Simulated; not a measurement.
# Y4F4Mg2, r2SCAN: a self-consistent calculation at fixed positions

Program: an electronic-structure code (development build), plane waves with its own PAW datasets. The cell is a known structure type with other elements put in, at an estimated volume. It was generated, and needn't be a real material.

## Input

Lengths are in Å, energies in eV and positions fractional. Keys for the starting density, mixing and convergence are left out.

```yaml
crystal:
  lattice:
    - [7.621265, 0.0, 0.0]
    - [0.0, 7.621265, 0.0]
    - [0.0, 0.0, 3.738332]
  atoms:
    - { symbol: "Y", position: [0.17159, 0.67159, 0.5] }
    - { symbol: "Y", position: [0.32841, 0.17159, 0.5] }
    - { symbol: "Y", position: [0.82841, 0.32841, 0.5] }
    - { symbol: "Y", position: [0.67159, 0.82841, 0.5] }
    - { symbol: F, position: [0.37839, 0.87839, 0.0] }
    - { symbol: F, position: [0.12161, 0.37839, 0.0] }
    - { symbol: F, position: [0.62161, 0.12161, 0.0] }
    - { symbol: F, position: [0.87839, 0.62161, 0.0] }
    - { symbol: Mg, position: [0.0, 0.0, 0.0] }
    - { symbol: Mg, position: [0.5, 0.5, 0.0] }
kpoints:
  mp_grid: { grid: [3, 3, 5], shift: [0.5, 0.5, 0.0] }
magnetization:
  spin_polarized: false
scf:
  occupations: { method: fermi_dirac, width: 0.1378 }
  lower_state_search: "off"
hamiltonian:
  pseudopotentials: { kind: paw }
  xc: r2scan
basis:
  ecutwfc: 500
```

## Result

- Free energy: -22532.9150 eV per cell, -2253.2915 eV per atom (its zero depends on the PAW datasets)
- Energy extrapolated to zero smearing: -22532.6084 eV per cell
- Valence electrons: 92
- k-points at the start of the run: 9
- Spin: not polarised

Electrons near each atom are the smooth valence density's integral over a sphere (radii in Å: Y 1.40, F 0.96, Mg 1.40). The spheres may overlap, only waves up to 11 Å⁻¹ are summed, and the values aren't ionic charges.

| Atom | Electrons |
|---|---|
| Y 1 | 8.69 |
| Y 2 | 8.69 |
| Y 3 | 8.69 |
| Y 4 | 8.69 |
| F 5 | 6.65 |
| F 6 | 6.65 |
| F 7 | 6.65 |
| F 8 | 6.65 |
| Mg 9 | 8.90 |
| Mg 10 | 8.90 |

Long-wave Fourier components of the smooth valence density, as its integral over the cell times exp(-iG·r), in electrons:

| h k l | d, Å | Re | Im |
|---|---|---|---|
| 1 1 0 | 5.389 | -3.28 | 0.00 |
| 1 -1 0 | 5.389 | -3.28 | 0.00 |
| 0 2 0 | 3.811 | 2.29 | 0.00 |
| 2 0 0 | 3.811 | 2.29 | 0.00 |
| 0 0 1 | 3.738 | 13.9 | 0.00 |
| 1 2 0 | 3.408 | -1.41 | 0.00 |
| 1 -2 0 | 3.408 | 1.41 | 0.00 |
| 2 1 0 | 3.408 | 1.41 | 0.00 |
| 2 -1 0 | 3.408 | -1.41 | 0.00 |
| 1 1 1 | 3.072 | 7.15 | 0.00 |
| 1 1 -1 | 3.072 | 7.15 | 0.00 |
| 1 -1 1 | 3.072 | 7.15 | 0.00 |
| 1 -1 -1 | 3.072 | 7.15 | 0.00 |
| 2 2 0 | 2.695 | 19.0 | 0.00 |

This state isn't known to be the ground state.
